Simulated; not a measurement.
# PtSbLu, a composed functional: a self-consistent calculation at fixed positions

Program: an electronic-structure code (development build), plane waves with its own PAW datasets. The cell is a known structure type with other elements put in, then strained and with its atoms displaced. It was generated, and needn't be a real material.

## Input

Lengths are in Å, energies in eV and positions fractional. Keys for the starting density, mixing and convergence are left out.

```yaml
crystal:
  lattice:
    - [-0.00942, 3.107045, 3.102072]
    - [3.08014, 0.006147, 3.086505]
    - [3.07737, 3.088709, 0.008917]
  atoms:
    - { symbol: Pt, position: [0.261483, 0.268641, 0.236667] }
    - { symbol: Sb, position: [0.997736, 0.042658, 0.972771] }
    - { symbol: Lu, position: [0.52833, 0.504247, 0.437022] }
kpoints:
  mp_grid: { grid: [5, 5, 5], shift: [0.0, 0.5, 0.0] }
magnetization:
  spin_polarized: false
scf:
  occupations: { method: fermi_dirac }
  lower_state_search: "off"
hamiltonian:
  pseudopotentials: { kind: paw }
  xc:
    exchange: { pbe: { weight: 1.0, kappa: 0.465, mu: 0.1464 } }
    correlation: pbe
basis:
  ecutwfc: 420
```

## Result

- Free energy: -33436.7358 eV per cell, -11145.5786 eV per atom (its zero depends on the PAW datasets)
- Energy extrapolated to zero smearing: -33436.7352 eV per cell
- Valence electrons: 58
- k-points at the start of the run: 63
- Spin: not polarised

Electrons near each atom are the smooth valence density's integral over a sphere (radii in Å: Pt 1.40, Sb 1.40, Lu 1.40). The spheres may overlap, only waves up to 11 Å⁻¹ are summed, and the values aren't ionic charges.

| Atom | Electrons |
|---|---|
| Pt 1 | 17.49 |
| Sb 2 | 13.47 |
| Lu 3 | 23.36 |

Long-wave Fourier components of the smooth valence density, as the integral over the cell of the density times exp(-iG·r), in electrons:

| h k l | d, Å | Re | Im |
|---|---|---|---|
| 1 0 0 | 3.584 | -9.38 | -9.05 |
| 1 1 1 | 3.569 | -7.11 | 8.04 |
| 0 1 0 | 3.560 | -10.6 | -14.6 |
| 0 0 1 | 3.556 | -6.44 | -18.0 |
| 1 0 1 | 3.095 | 14.9 | 5.34 |
| 1 1 0 | 3.090 | 15.0 | -3.75 |
| 0 1 1 | 3.083 | 14.2 | 5.82 |
| 2 1 1 | 2.195 | 27.4 | -1.58 |
| 1 -1 0 | 2.189 | 27.1 | 0.07 |
| 1 0 -1 | 2.185 | 25.1 | -9.55 |
| 1 2 1 | 2.180 | 26.6 | -1.61 |
| 1 1 2 | 2.180 | 25.0 | 7.93 |
| 0 1 -1 | 2.178 | 25.4 | -9.79 |
| 2 0 1 | 1.872 | -6.00 | 6.10 |

This state isn't known to be the ground state.
